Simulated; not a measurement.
# I2Hg4As6, a composed functional: a self-consistent calculation at fixed positions

Program: an electronic-structure code (development build), plane waves with its own PAW datasets. The cell is a known structure type with other elements put in, at an estimated volume. It was generated, and needn't be a real material.

## Input

Lengths are in Å, energies in eV and positions fractional. Keys for the starting density, mixing and convergence are left out.

```yaml
crystal:
  lattice:
    - [4.205188, 4.782429, 0.0]
    - [4.205188, -4.782429, 0.0]
    - [1.465136, 0.0, -7.791281]
  atoms:
    - { symbol: I, position: [0.61712, 0.87028, 0.9659] }
    - { symbol: I, position: [0.87028, 0.61712, 0.4659] }
    - { symbol: Hg, position: [0.1451, 0.8549, 0.0] }
    - { symbol: Hg, position: [0.8549, 0.1451, 0.5] }
    - { symbol: Hg, position: [0.6339, 0.3475, 0.9193] }
    - { symbol: Hg, position: [0.3475, 0.6339, 0.4193] }
    - { symbol: As, position: [0.1682, 0.0724, 0.6824] }
    - { symbol: As, position: [0.0724, 0.1682, 0.1824] }
    - { symbol: As, position: [0.0323, 0.4513, 0.961] }
    - { symbol: As, position: [0.4513, 0.0323, 0.461] }
    - { symbol: As, position: [0.4162, 0.3224, 0.2427] }
    - { symbol: As, position: [0.3224, 0.4162, 0.7427] }
kpoints:
  mp_grid: { grid: [3, 3, 3], shift: [0.5, 0.5, 0.0] }
magnetization:
  spin_polarized: false
scf:
  occupations: { method: fermi_dirac }
  lower_state_search: "off"
hamiltonian:
  pseudopotentials: { kind: paw }
  xc: { exchange: r2scan, correlation: pbesol }
basis:
  ecutwfc: 500
```

## Result

- Free energy: -99666.1602 eV per cell, -8305.5133 eV per atom (its zero depends on the PAW datasets)
- Energy extrapolated to zero smearing: -99666.1598 eV per cell
- Valence electrons: 204
- k-points at the start of the run: 10
- Spin: not polarised

Electrons near each atom are the smooth valence density's integral over a sphere (radii in Å: I 1.40, Hg 1.40, As 1.40). The spheres may overlap, only waves up to 11 Å⁻¹ are summed, and the values aren't ionic charges.

| Atom | Electrons |
|---|---|
| I 1 | 15.12 |
| I 2 | 15.12 |
| Hg 3 | 18.60 |
| Hg 4 | 18.60 |
| Hg 5 | 18.61 |
| Hg 6 | 18.61 |
| As 7 | 14.17 |
| As 8 | 14.17 |
| As 9 | 14.18 |
| As 10 | 14.18 |
| As 11 | 14.17 |
| As 12 | 14.17 |

Long-wave Fourier components of the smooth valence density, as the integral over the cell of the density times exp(-iG·r), in electrons:

| h k l | d, Å | Re | Im |
|---|---|---|---|
| 0 1 0 | 6.254 | 0.39 | -23.6 |
| 1 0 0 | 6.254 | 0.39 | -23.6 |
| 0 1 1 | 5.248 | -2.26 | -1.08 |
| 1 0 1 | 5.248 | 2.26 | 1.08 |
| 1 -1 0 | 4.782 | 3.55 | 0.00 |
| 0 1 -1 | 4.575 | -7.66 | 2.26 |
| 1 0 -1 | 4.575 | 7.66 | -2.26 |
| 1 1 0 | 4.133 | 12.0 | -0.88 |
| 1 -1 1 | 4.076 | 5.37 | -14.9 |
| 1 -1 -1 | 4.076 | -5.37 | -14.9 |
| 0 0 2 | 3.896 | 49.7 | 26.8 |
| 0 1 2 | 3.536 | -3.58 | 8.92 |
| 1 0 2 | 3.536 | -3.58 | 8.92 |
| 1 1 2 | 3.139 | -11.4 | -5.94 |

This state isn't known to be the ground state.
